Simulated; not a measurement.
# Ag5S4PCl2, PBE: a self-consistent calculation at fixed positions

Program: an electronic-structure code (development build), plane waves with its own PAW datasets. The cell is strained, with displaced atoms. It was generated, and needn't be a real material.

## Input

Lengths are in Å, energies in eV and positions fractional. Keys for the starting density, mixing and convergence are left out.

```yaml
crystal:
  lattice:
    - [-7.565291, 0.05153, 0.013828]
    - [-0.011709, -0.037191, 6.40362]
    - [-0.044537, 5.624032, 3.16884]
  atoms:
    - { symbol: Ag, position: [0.525348, 0.383415, 0.049498] }
    - { symbol: Ag, position: [0.779993, 0.695766, 0.355866] }
    - { symbol: Ag, position: [0.225168, 0.10444, 0.578987] }
    - { symbol: Ag, position: [0.204143, 0.682972, 0.407109] }
    - { symbol: Ag, position: [0.764617, 0.050313, 0.604664] }
    - { symbol: S, position: [0.022301, 0.386769, 0.716637] }
    - { symbol: S, position: [0.033665, 0.114663, 0.303161] }
    - { symbol: P, position: [0.003777, 0.455317, 0.958103] }
    - { symbol: S, position: [0.21642, 0.67454, 0.965093] }
    - { symbol: S, position: [0.802486, 0.642825, 0.973115] }
    - { symbol: Cl, position: [0.502562, 0.974588, 0.337246] }
    - { symbol: Cl, position: [0.51122, 0.269613, 0.661977] }
kpoints:
  mp_grid: { grid: [3, 3, 3], shift: [0.0, 0.5, 0.0] }
magnetization:
  spin_polarized: false
scf:
  occupations: { method: fermi_dirac }
  lower_state_search: "off"
hamiltonian:
  pseudopotentials: { kind: paw }
  xc: pbe
basis:
  ecutwfc: 420
```

## Result

- Free energy: -44477.2205 eV per cell, -3706.4350 eV per atom (its zero depends on the PAW datasets)
- Energy extrapolated to zero smearing: -44477.2203 eV per cell
- Valence electrons: 138
- k-points at the start of the run: 14
- Spin: not polarised

Electrons near each atom are the smooth valence density's integral over a sphere (radii in Å: Ag 1.40, S 1.32, P 1.39, Cl 1.28). The spheres may overlap, only waves up to 11 Å⁻¹ are summed, and the values aren't ionic charges.

| Atom | Electrons |
|---|---|
| Ag 1 | 17.96 |
| Ag 2 | 17.81 |
| Ag 3 | 18.07 |
| Ag 4 | 17.92 |
| Ag 5 | 17.95 |
| S 6 | 5.78 |
| S 7 | 5.40 |
| P 8 | 5.79 |
| S 9 | 5.32 |
| S 10 | 5.58 |
| Cl 11 | 6.24 |
| Cl 12 | 6.20 |

Long-wave Fourier components of the smooth valence density, as its integral over the cell times exp(-iG·r), in electrons:

| h k l | d, Å | Re | Im |
|---|---|---|---|
| 1 0 0 | 7.565 | -0.03 | 1.74 |
| 0 0 1 | 5.642 | -32.0 | -6.38 |
| 0 1 0 | 5.597 | 0.69 | 0.29 |
| 0 1 1 | 5.541 | -8.41 | 4.76 |
| 1 0 1 | 4.553 | -13.0 | 9.99 |
| 1 -1 0 | 4.507 | 7.09 | -14.2 |
| 1 0 -1 | 4.493 | -17.3 | 3.22 |
| 1 1 0 | 4.492 | -0.39 | 16.2 |
| 1 1 1 | 4.492 | 10.4 | 2.09 |
| 1 -1 -1 | 4.449 | 12.9 | -7.05 |
| 2 0 0 | 3.782 | -27.7 | -11.6 |
| 0 1 -1 | 3.260 | -51.8 | -22.1 |
| 0 1 2 | 3.227 | -50.1 | -22.8 |
| 0 2 1 | 3.202 | 1.11 | 52.7 |

This state isn't known to be the ground state.
